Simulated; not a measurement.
# Ag4Hg2S4Se, r2SCAN: a self-consistent calculation at fixed positions

Program: an electronic-structure code (development build), plane waves with its own PAW datasets. The cell is a crystal's, with a point defect. It was generated, and needn't be a real material.

## Input

Lengths are in Å, energies in eV and positions fractional. Keys for the starting density, mixing and convergence are left out.

```yaml
crystal:
  lattice:
    - [4.345586, -0.019072, -0.020303]
    - [-0.037795, 8.662677, -0.193916]
    - [-2.115792, -0.143214, 6.644218]
  atoms:
    - { symbol: Ag, position: [0.632462, 0.154571, 0.405933] }
    - { symbol: Ag, position: [0.37448, 0.651955, 0.086138] }
    - { symbol: Ag, position: [0.36941, 0.854183, 0.589137] }
    - { symbol: Ag, position: [0.635945, 0.346405, 0.905951] }
    - { symbol: Hg, position: [0.004984, 0.000292, 0.99409] }
    - { symbol: Hg, position: [0.989358, 0.499062, 0.494588] }
    - { symbol: S, position: [0.204926, 0.378019, 0.23153] }
    - { symbol: S, position: [0.7949, 0.87187, 0.267555] }
    - { symbol: S, position: [0.806855, 0.622093, 0.769021] }
    - { symbol: S, position: [0.187103, 0.127802, 0.733673] }
    - { symbol: Se, position: [0.088899, 0.381891, 0.808724] }
kpoints:
  mp_grid: { grid: [4, 2, 3], shift: [0.5, 0.0, 0.0] }
magnetization:
  spin_polarized: false
scf:
  occupations: { method: fermi_dirac }
  lower_state_search: "off"
hamiltonian:
  pseudopotentials: { kind: paw }
  xc: r2scan
basis:
  ecutwfc: 500
```

## Result

- Free energy: -67169.2035 eV per cell, -6106.2912 eV per atom (its zero depends on the PAW datasets)
- Energy extrapolated to zero smearing: -67169.1815 eV per cell
- Valence electrons: 156
- k-points at the start of the run: 12
- Spin: not polarised

Electrons near each atom are the smooth valence density's integral over a sphere (radii in Å: Ag 1.40, Hg 1.40, S 1.32, Se 1.40). The spheres may overlap, only waves up to 11 Å⁻¹ are summed, and the values aren't ionic charges.

| Atom | Electrons |
|---|---|
| Ag 1 | 17.84 |
| Ag 2 | 17.87 |
| Ag 3 | 17.81 |
| Ag 4 | 18.35 |
| Hg 5 | 18.48 |
| Hg 6 | 18.69 |
| S 7 | 5.21 |
| S 8 | 5.13 |
| S 9 | 5.32 |
| S 10 | 5.34 |
| Se 11 | 15.71 |

Long-wave Fourier components of the smooth valence density, as its integral over the cell times exp(-iG·r), in electrons:

| h k l | d, Å | Re | Im |
|---|---|---|---|
| 0 1 0 | 8.656 | -11.0 | -11.0 |
| 0 0 1 | 6.629 | 5.51 | 13.8 |
| 0 1 -1 | 5.382 | -12.4 | 5.75 |
| 0 1 1 | 5.151 | 5.35 | -11.2 |
| 0 2 0 | 4.328 | 12.4 | 13.5 |
| 1 0 0 | 4.134 | 5.45 | -5.32 |
| 1 0 -1 | 4.125 | -2.76 | -14.6 |
| 1 -1 0 | 3.763 | -28.5 | 10.4 |
| 1 1 -1 | 3.732 | 18.7 | 9.27 |
| 1 -1 -1 | 3.715 | 34.8 | 8.15 |
| 0 2 -1 | 3.702 | 26.3 | 1.37 |
| 1 1 0 | 3.698 | 12.9 | -4.60 |
| 0 2 1 | 3.551 | -26.9 | 4.52 |
| 0 0 2 | 3.315 | 28.8 | 10.6 |

This state isn't known to be the ground state.
